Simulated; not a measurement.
# Bi4La2Au2, PBE: a self-consistent calculation at fixed positions

Program: an electronic-structure code (development build), plane waves with its own PAW datasets. The cell is a known structure type with other elements put in, at an estimated volume. It was generated, and needn't be a real material.

## Input

Lengths are in Å, energies in eV and positions fractional. Keys for the starting density, mixing and convergence are left out.

```yaml
crystal:
  lattice:
    - [4.68202, 0.0, 0.0]
    - [0.0, 4.68202, 0.0]
    - [0.0, 0.0, 9.92295]
  atoms:
    - { symbol: Bi, position: [0.25, 0.25, 0.8153] }
    - { symbol: Bi, position: [0.75, 0.75, 0.1847] }
    - { symbol: La, position: [0.75, 0.75, 0.7635] }
    - { symbol: La, position: [0.25, 0.25, 0.2365] }
    - { symbol: Bi, position: [0.75, 0.25, 0.5] }
    - { symbol: Bi, position: [0.25, 0.75, 0.5] }
    - { symbol: Au, position: [0.75, 0.25, 0.0] }
    - { symbol: Au, position: [0.25, 0.75, 0.0] }
kpoints:
  mp_grid: { grid: [4, 4, 2], shift: [0.0, 0.0, 0.0] }
magnetization:
  spin_polarized: false
scf:
  occupations: { method: fermi_dirac }
  lower_state_search: "off"
hamiltonian:
  pseudopotentials: { kind: paw }
  xc: pbe
basis:
  ecutwfc: 420
```

## Result

- Free energy: -88390.2066 eV per cell, -11048.7758 eV per atom (its zero depends on the PAW datasets)
- Energy extrapolated to zero smearing: -88390.1501 eV per cell
- Valence electrons: 120
- k-points at the start of the run: 12
- Spin: not polarised

Electrons near each atom are the smooth valence density's integral over a sphere (radii in Å: Bi 1.40, La 1.40, Au 1.40). The spheres may overlap, only waves up to 11 Å⁻¹ are summed, and the values aren't ionic charges.

| Atom | Electrons |
|---|---|
| Bi 1 | 12.92 |
| Bi 2 | 12.92 |
| La 3 | 8.22 |
| La 4 | 8.22 |
| Bi 5 | 12.86 |
| Bi 6 | 12.86 |
| Au 7 | 17.85 |
| Au 8 | 17.85 |

Long-wave Fourier components of the smooth valence density, as its integral over the cell times exp(-iG·r), in electrons:

| h k l | d, Å | Re | Im |
|---|---|---|---|
| 0 0 1 | 9.923 | 21.1 | 0.00 |
| 0 0 2 | 4.962 | 24.6 | 0.00 |
| 0 1 1 | 4.234 | 6.85 | 0.00 |
| 0 1 -1 | 4.234 | -6.85 | 0.00 |
| 1 0 1 | 4.234 | 6.85 | 0.00 |
| 1 0 -1 | 4.234 | -6.85 | 0.00 |
| 0 1 2 | 3.405 | 11.4 | 0.00 |
| 0 1 -2 | 3.405 | -11.4 | 0.00 |
| 1 0 2 | 3.405 | 11.4 | 0.00 |
| 1 0 -2 | 3.405 | -11.4 | 0.00 |
| 1 1 0 | 3.311 | 16.3 | 0.00 |
| 1 -1 0 | 3.311 | -16.3 | 0.00 |
| 0 0 3 | 3.308 | -10.8 | 0.00 |
| 1 1 1 | 3.140 | 0.50 | 0.00 |

This state isn't known to be the ground state.
